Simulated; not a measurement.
# Mn2Au4, r2SCAN: a self-consistent calculation at fixed positions

Program: an electronic-structure code (development build), plane waves with its own PAW datasets. The cell is strained, with displaced atoms. It was generated, and needn't be a real material.

## Input

Lengths are in Å, energies in eV and positions fractional. Keys for the starting density, mixing and convergence are left out.

```yaml
crystal:
  lattice:
    - [0.001216, 6.618403, -0.021557]
    - [3.337727, 0.000608, -0.007436]
    - [1.678666, 1.668673, -4.236651]
  atoms:
    - { symbol: Mn, position: [0.001181, 0.071708, 0.019716] }
    - { symbol: Mn, position: [0.477768, 0.003183, 0.948053] }
    - { symbol: Au, position: [0.174384, 0.433625, 0.255165] }
    - { symbol: Au, position: [0.693836, 0.346423, 0.301976] }
    - { symbol: Au, position: [0.368037, 0.598443, 0.775709] }
    - { symbol: Au, position: [0.838064, 0.706182, 0.654294] }
kpoints:
  mp_grid: { grid: [3, 6, 4], shift: [0.5, 0.5, 0.5] }
magnetization:
  spin_polarized: false
scf:
  occupations: { method: fermi_dirac }
  lower_state_search: "off"
hamiltonian:
  pseudopotentials: { kind: paw }
  xc: r2scan
basis:
  ecutwfc: 500
```

## Result

- Free energy: -60450.7191 eV per cell, -10075.1199 eV per atom (its zero depends on the PAW datasets)
- Energy extrapolated to zero smearing: -60450.5508 eV per cell
- Valence electrons: 106
- k-points at the start of the run: 36
- Spin: not polarised

Electrons near each atom are the smooth valence density's integral over a sphere (radii in Å: Mn 1.40, Au 1.40). The spheres may overlap, only waves up to 11 Å⁻¹ are summed, and the values aren't ionic charges.

| Atom | Electrons |
|---|---|
| Mn 1 | 14.70 |
| Mn 2 | 15.77 |
| Au 3 | 18.67 |
| Au 4 | 18.06 |
| Au 5 | 19.08 |
| Au 6 | 18.04 |

Long-wave Fourier components of the smooth valence density, as its integral over the cell times exp(-iG·r), in electrons:

| h k l | d, Å | Re | Im |
|---|---|---|---|
| 1 0 0 | 6.149 | -0.47 | 0.78 |
| 1 0 1 | 4.305 | -3.03 | -25.5 |
| 0 0 1 | 4.227 | 12.7 | 0.40 |
| 0 1 1 | 3.109 | -8.86 | 0.47 |
| 0 1 0 | 3.100 | -10.7 | -1.06 |
| 2 0 1 | 3.088 | -12.5 | 13.5 |
| 2 0 0 | 3.075 | -1.76 | 7.92 |
| 1 0 -1 | 3.004 | -3.81 | -2.86 |
| 1 1 1 | 2.939 | 3.55 | -10.6 |
| 1 -1 0 | 2.934 | 0.98 | 7.67 |
| 1 -1 -1 | 2.635 | -1.72 | 1.89 |
| 1 1 0 | 2.627 | 1.14 | 3.51 |
| 2 1 1 | 2.350 | 47.5 | -11.8 |
| 2 -1 0 | 2.349 | 47.2 | 3.39 |

This state isn't known to be the ground state.
